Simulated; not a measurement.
# Rb2KF5Ta, r2SCAN: a self-consistent calculation at fixed positions

Program: an electronic-structure code (development build), plane waves with its own PAW datasets. The cell is a crystal's, with a point defect. It was generated, and needn't be a real material.

## Input

Lengths are in Å, energies in eV and positions fractional. Keys for the starting density, mixing and convergence are left out.

```yaml
crystal:
  lattice:
    - [0.065282, 4.453217, 4.462391]
    - [4.491407, 0.109464, 4.418208]
    - [4.524902, 4.44253, 0.075969]
  atoms:
    - { symbol: Rb, position: [0.274482, 0.248059, 0.235109] }
    - { symbol: Rb, position: [0.743851, 0.742827, 0.736883] }
    - { symbol: K, position: [0.537543, 0.483024, 0.464173] }
    - { symbol: F, position: [0.765022, 0.241874, 0.235786] }
    - { symbol: F, position: [0.229621, 0.78412, 0.188958] }
    - { symbol: F, position: [0.225631, 0.782561, 0.753783] }
    - { symbol: F, position: [0.78196, 0.249044, 0.752467] }
    - { symbol: F, position: [0.20409, 0.191682, 0.800217] }
    - { symbol: Ta, position: [0.961319, 0.029753, 0.022491] }
kpoints:
  mp_grid: { grid: [4, 4, 4], shift: [0.0, 0.0, 0.5] }
magnetization:
  spin_polarized: false
scf:
  occupations: { method: fermi_dirac }
  lower_state_search: "off"
hamiltonian:
  pseudopotentials: { kind: paw }
  xc: r2scan
basis:
  ecutwfc: 500
```

## Result

- Free energy: -22097.8265 eV per cell, -2455.3141 eV per atom (its zero depends on the PAW datasets)
- Energy extrapolated to zero smearing: -22097.6966 eV per cell
- Valence electrons: 75
- k-points at the start of the run: 32
- Spin: not polarised

Electrons near each atom are the smooth valence density's integral over a sphere (radii in Å: Rb 1.40, K 1.40, F 0.96, Ta 1.40). The spheres may overlap, only waves up to 11 Å⁻¹ are summed, and the values aren't ionic charges.

| Atom | Electrons |
|---|---|
| Rb 1 | 7.47 |
| Rb 2 | 7.47 |
| K 3 | 8.03 |
| F 4 | 6.83 |
| F 5 | 6.79 |
| F 6 | 6.71 |
| F 7 | 6.77 |
| F 8 | 6.86 |
| Ta 9 | 11.91 |

Long-wave Fourier components of the smooth valence density, as its integral over the cell times exp(-iG·r), in electrons:

| h k l | d, Å | Re | Im |
|---|---|---|---|
| 1 1 1 | 5.204 | 10.4 | -6.97 |
| 1 0 0 | 5.104 | 6.98 | -2.03 |
| 0 0 1 | 5.085 | 8.17 | 3.58 |
| 0 1 0 | 5.034 | 7.73 | -8.38 |
| 0 1 1 | 4.475 | 9.54 | -0.22 |
| 1 1 0 | 4.401 | 23.4 | -6.04 |
| 1 0 1 | 4.391 | 11.1 | -0.64 |
| 1 1 2 | 3.169 | 5.12 | -0.96 |
| 2 1 1 | 3.152 | 16.9 | -2.74 |
| 1 2 1 | 3.148 | 16.0 | -3.21 |
| 1 0 -1 | 3.127 | 14.8 | -6.51 |
| 1 -1 0 | 3.100 | 3.75 | -2.03 |
| 0 1 -1 | 3.067 | 16.7 | -3.02 |
| 1 2 2 | 2.718 | 3.23 | -8.63 |

This state isn't known to be the ground state.
